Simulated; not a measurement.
# Sn4Pd4Sm4, PBE: a self-consistent calculation at fixed positions

Program: an electronic-structure code (development build), plane waves with its own PAW datasets. The cell is strained, with displaced atoms. It was generated, and needn't be a real material.

## Input

Lengths are in Å, energies in eV and positions fractional. Keys for the starting density, mixing and convergence are left out.

```yaml
crystal:
  lattice:
    - [7.433774, -0.246888, -0.01786]
    - [-0.156256, 4.825555, -0.009882]
    - [-0.019371, -0.016936, 7.725103]
  atoms:
    - { symbol: Sn, position: [0.315269, 0.25418, 0.426401] }
    - { symbol: Sn, position: [0.191554, 0.731515, 0.928385] }
    - { symbol: Sn, position: [0.821366, 0.272871, 0.104155] }
    - { symbol: Sn, position: [0.760423, 0.702352, 0.619645] }
    - { symbol: Pd, position: [0.180381, 0.330974, 0.083729] }
    - { symbol: Pd, position: [0.323106, 0.789047, 0.577148] }
    - { symbol: Pd, position: [0.660962, 0.292538, 0.402109] }
    - { symbol: Pd, position: [0.820898, 0.728294, 0.924659] }
    - { symbol: Sm, position: [0.965773, 0.193582, 0.684139] }
    - { symbol: Sm, position: [0.51253, 0.753313, 0.20264] }
    - { symbol: Sm, position: [0.480413, 0.282476, 0.804603] }
    - { symbol: Sm, position: [0.984054, 0.753847, 0.297027] }
kpoints:
  mp_grid: { grid: [3, 4, 3], shift: [0.0, 0.5, 0.5] }
magnetization:
  spin_polarized: false
scf:
  occupations: { method: fermi_dirac }
  lower_state_search: "off"
hamiltonian:
  pseudopotentials: { kind: paw }
  xc: pbe
basis:
  ecutwfc: 420
```

## Result

- Free energy: -84955.5330 eV per cell, -7079.6278 eV per atom (its zero depends on the PAW datasets)
- Energy extrapolated to zero smearing: -84953.9562 eV per cell
- Valence electrons: 192
- k-points at the start of the run: 18
- Spin: not polarised

Electrons near each atom are the smooth valence density's integral over a sphere (radii in Å: Sn 1.40, Pd 1.40, Sm 1.40). The spheres may overlap, only waves up to 11 Å⁻¹ are summed, and the values aren't ionic charges.

| Atom | Electrons |
|---|---|
| Sn 1 | 12.47 |
| Sn 2 | 12.56 |
| Sn 3 | 12.49 |
| Sn 4 | 12.62 |
| Pd 5 | 17.54 |
| Pd 6 | 17.29 |
| Pd 7 | 17.43 |
| Pd 8 | 17.52 |
| Sm 9 | 13.77 |
| Sm 10 | 13.69 |
| Sm 11 | 13.67 |
| Sm 12 | 13.76 |

Long-wave Fourier components of the smooth valence density, as the integral over the cell of the density times exp(-iG·r), in electrons:

| h k l | d, Å | Re | Im |
|---|---|---|---|
| 0 0 1 | 7.725 | 0.81 | -2.62 |
| 1 0 0 | 7.422 | 3.58 | 3.57 |
| 1 0 -1 | 5.366 | 19.0 | -2.35 |
| 1 0 1 | 5.338 | 19.4 | 1.93 |
| 0 1 0 | 4.818 | -13.9 | 2.47 |
| 1 -1 0 | 4.168 | 3.27 | -10.2 |
| 0 1 -1 | 4.096 | -2.04 | -1.34 |
| 0 1 1 | 4.080 | -17.6 | 10.2 |
| 1 1 0 | 3.925 | 0.00 | 2.93 |
| 0 0 2 | 3.862 | 9.32 | -4.16 |
| 2 0 0 | 3.711 | -20.6 | 15.5 |
| 1 -1 1 | 3.669 | 11.3 | 19.5 |
| 1 -1 -1 | 3.666 | 0.86 | 6.20 |
| 1 1 -1 | 3.508 | -17.0 | 5.33 |

This state isn't known to be the ground state. Spin polarisation was switched off, and a magnetic state may lie much lower.
